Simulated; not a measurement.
# TaTe, HSE06: a self-consistent calculation at fixed positions

Program: an electronic-structure code (development build), plane waves with its own PAW datasets. The cell is a known structure type with other elements put in, at an estimated volume. It was generated, and needn't be a real material.

## Input

Lengths are in Å, energies in eV and positions fractional. Keys for the starting density, mixing and convergence are left out.

```yaml
crystal:
  lattice:
    - [0.0, 2.846316, 2.846316]
    - [2.846316, 0.0, 2.846316]
    - [2.846316, 2.846316, 0.0]
  atoms:
    - { symbol: Ta, position: [0.0, 0.0, 0.0] }
    - { symbol: Te, position: [0.5, 0.5, 0.5] }
kpoints:
  mp_grid: { grid: [3, 3, 3], shift: [0, 0, 0] }
magnetization:
  spin_polarized: false
scf:
  occupations: { method: gaussian, width: 0.2989 }
hamiltonian:
  pseudopotentials: { kind: paw }
  xc: hse06
basis:
  ecutwfc: 420
```

## Result

The hybrid ran on the mesh above. Its free energy and density were then corrected to a 6×6×6 mesh, by adding the change that a PBE run showed between the two meshes.

- Free energy: -16915.4316 eV per cell, -8457.7158 eV per atom (its zero depends on the PAW datasets)
- Valence electrons: 29
- k-points at the start of the run: 4
- Spin: not polarised

Electrons near each atom are the smooth valence density's integral over a sphere (radii in Å: Ta 1.40, Te 1.40). The spheres may overlap, only waves up to 11 Å⁻¹ are summed, and the values aren't ionic charges.

| Atom | Electrons |
|---|---|
| Ta 1 | 11.07 |
| Te 2 | 14.35 |

Long-wave Fourier components of the smooth valence density, as its integral over the cell times exp(-iG·r), in electrons:

| h k l | d, Å | Re | Im |
|---|---|---|---|
| 1 1 1 | 3.287 | -2.91 | 0.00 |
| 0 0 1 | 3.287 | -2.91 | 0.00 |
| 0 1 0 | 3.287 | -2.91 | 0.00 |
| 1 0 0 | 3.287 | -2.91 | 0.00 |
| 0 1 1 | 2.846 | 15.0 | 0.00 |
| 1 0 1 | 2.846 | 15.0 | 0.00 |
| 1 1 0 | 2.846 | 15.0 | 0.00 |
| 1 2 1 | 2.013 | 9.52 | 0.00 |
| 2 1 1 | 2.013 | 9.52 | 0.00 |
| 1 1 2 | 2.013 | 9.52 | 0.00 |
| 1 -1 0 | 2.013 | 9.52 | 0.00 |
| 0 1 -1 | 2.013 | 9.52 | 0.00 |
| 1 0 -1 | 2.013 | 9.52 | 0.00 |
| 0 2 1 | 1.716 | -2.35 | 0.00 |

This state isn't known to be the ground state.
